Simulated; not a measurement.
# Li2Cs4F11Ga2, r2SCAN: a self-consistent calculation at fixed positions

Program: an electronic-structure code (development build), plane waves with its own PAW datasets. The cell is a crystal's, with a point defect. It was generated, and needn't be a real material.

## Input

Lengths are in Å, energies in eV and positions fractional. Keys for the starting density, mixing and convergence are left out.

```yaml
crystal:
  lattice:
    - [3.186856, 5.450068, 0.018206]
    - [-3.162527, 5.453132, 5.115997]
    - [3.166321, -5.421103, 5.084247]
  atoms:
    - { symbol: Li, position: [0.977226, 0.242769, 0.241027] }
    - { symbol: Li, position: [0.99862, 0.731359, 0.736633] }
    - { symbol: Cs, position: [0.344597, 0.790844, 0.460334] }
    - { symbol: Cs, position: [0.304604, 0.288068, 0.935992] }
    - { symbol: Cs, position: [0.676095, 0.709677, 0.033262] }
    - { symbol: Cs, position: [0.673649, 0.208311, 0.550843] }
    - { symbol: F, position: [0.137924, 0.451208, 0.283002] }
    - { symbol: F, position: [0.124884, 0.962771, 0.789524] }
    - { symbol: F, position: [0.714295, 0.466455, 0.314739] }
    - { symbol: F, position: [0.706937, 0.951488, 0.801221] }
    - { symbol: F, position: [0.134192, 0.73162, 0.015074] }
    - { symbol: F, position: [0.132215, 0.258961, 0.538829] }
    - { symbol: F, position: [0.270948, 0.055981, 0.204762] }
    - { symbol: F, position: [0.283398, 0.553074, 0.708212] }
    - { symbol: F, position: [0.877239, 0.524826, 0.67664] }
    - { symbol: F, position: [0.866737, 0.761309, 0.475275] }
    - { symbol: F, position: [0.851885, 0.270603, 0.97854] }
    - { symbol: Ga, position: [0.987635, 0.004266, 0.998819] }
    - { symbol: Ga, position: [0.981201, 0.504956, 0.493216] }
kpoints:
  mp_grid: { grid: [4, 3, 3], shift: [0.0, 0.5, 0.0] }
magnetization:
  spin_polarized: false
scf:
  occupations: { method: fermi_dirac }
  lower_state_search: "off"
hamiltonian:
  pseudopotentials: { kind: paw }
  xc: r2scan
total_charge: 1
basis:
  ecutwfc: 500
```

## Result

- Free energy: -39668.6641 eV per cell, -2087.8244 eV per atom (its zero depends on the PAW datasets)
- Energy extrapolated to zero smearing: -39668.6641 eV per cell
- Valence electrons: 144
- k-points at the start of the run: 19
- Spin: not polarised

Electrons near each atom are the smooth valence density's integral over a sphere (radii in Å: Li 1.40, Cs 1.40, F 0.96, Ga 1.40). The spheres may overlap, only waves up to 11 Å⁻¹ are summed, and the values aren't ionic charges.

| Atom | Electrons |
|---|---|
| Li 1 | 3.17 |
| Li 2 | 3.58 |
| Cs 3 | 6.66 |
| Cs 4 | 6.68 |
| Cs 5 | 6.66 |
| Cs 6 | 6.67 |
| F 7 | 6.68 |
| F 8 | 6.69 |
| F 9 | 6.75 |
| F 10 | 6.68 |
| F 11 | 6.67 |
| F 12 | 6.74 |
| F 13 | 6.67 |
| F 14 | 6.71 |
| F 15 | 6.79 |
| F 16 | 6.73 |
| F 17 | 6.67 |
| Ga 18 | 11.98 |
| Ga 19 | 13.05 |

Long-wave Fourier components of the smooth valence density, as its integral over the cell times exp(-iG·r), in electrons:

| h k l | d, Å | Re | Im |
|---|---|---|---|
| 0 1 0 | 7.474 | -8.69 | 1.18 |
| 0 0 1 | 7.455 | -3.36 | 8.75 |
| 1 0 0 | 5.496 | 41.0 | -2.66 |
| 0 1 -1 | 5.476 | 33.6 | -7.04 |
| 1 1 -1 | 5.444 | 42.3 | -3.82 |
| 1 1 0 | 5.382 | -7.59 | -4.96 |
| 1 0 -1 | 5.354 | 2.38 | -7.02 |
| 0 1 1 | 5.100 | 22.4 | 6.01 |
| 1 0 1 | 3.854 | -4.12 | 0.46 |
| 1 -1 0 | 3.849 | -3.33 | -3.85 |
| 1 2 -1 | 3.823 | -1.85 | -6.63 |
| 1 1 -2 | 3.808 | 5.75 | -1.99 |
| 1 1 1 | 3.745 | 9.74 | 6.81 |
| 0 2 0 | 3.737 | 12.6 | 2.51 |

This state isn't known to be the ground state.
